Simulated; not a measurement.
# Sb4O2, r2SCAN: a self-consistent calculation at fixed positions

Program: an electronic-structure code (development build), plane waves with its own PAW datasets. The cell is a known structure type with other elements put in, at an estimated volume. It was generated, and needn't be a real material.

## Input

Lengths are in Å, energies in eV and positions fractional. Keys for the starting density, mixing and convergence are left out.

```yaml
crystal:
  lattice:
    - [1.739172, 3.012329, 0.0]
    - [-1.739172, 3.012329, 0.0]
    - [0.0, -2.00822, 12.478244]
  atoms:
    - { symbol: Sb, position: [0.29, 0.29, 0.87] }
    - { symbol: Sb, position: [0.71, 0.71, 0.13] }
    - { symbol: Sb, position: [0.123, 0.123, 0.369] }
    - { symbol: Sb, position: [0.877, 0.877, 0.631] }
    - { symbol: O, position: [0.417, 0.417, 0.251] }
    - { symbol: O, position: [0.583, 0.583, 0.749] }
kpoints:
  mp_grid: { grid: [6, 6, 2], shift: [0.5, 0.5, 0.5] }
magnetization:
  spin_polarized: false
scf:
  occupations: { method: fermi_dirac }
  lower_state_search: "off"
hamiltonian:
  pseudopotentials: { kind: paw }
  xc: r2scan
basis:
  ecutwfc: 500
```

## Result

- Free energy: -27127.4641 eV per cell, -4521.2440 eV per atom (its zero depends on the PAW datasets)
- Energy extrapolated to zero smearing: -27127.4170 eV per cell
- Valence electrons: 72
- k-points at the start of the run: 21
- Spin: not polarised

Electrons near each atom are the smooth valence density's integral over a sphere (radii in Å: Sb 1.40, O 0.95). The spheres may overlap, only waves up to 11 Å⁻¹ are summed, and the values aren't ionic charges.

| Atom | Electrons |
|---|---|
| Sb 1 | 12.81 |
| Sb 2 | 12.81 |
| Sb 3 | 12.81 |
| Sb 4 | 12.81 |
| O 5 | 5.54 |
| O 6 | 5.54 |

Long-wave Fourier components of the smooth valence density, as its integral over the cell times exp(-iG·r), in electrons:

| h k l | d, Å | Re | Im |
|---|---|---|---|
| 0 0 1 | 12.478 | 0.06 | 0.00 |
| 0 0 2 | 6.239 | -14.6 | 0.00 |
| 0 0 3 | 4.159 | 0.44 | 0.00 |
| 0 0 4 | 3.120 | -27.0 | 0.00 |
| 0 1 0 | 3.003 | 0.58 | 0.00 |
| 1 1 -1 | 3.003 | 0.58 | 0.00 |
| 1 0 0 | 3.003 | 0.58 | 0.00 |
| 0 1 -1 | 2.974 | -10.4 | 0.00 |
| 1 1 0 | 2.974 | -10.4 | 0.00 |
| 1 0 -1 | 2.974 | -10.4 | 0.00 |
| 0 1 1 | 2.868 | -12.0 | 0.00 |
| 1 1 -2 | 2.868 | -12.0 | 0.00 |
| 1 0 1 | 2.868 | -12.0 | 0.00 |
| 0 1 -2 | 2.795 | -20.7 | 0.00 |

This state isn't known to be the ground state.
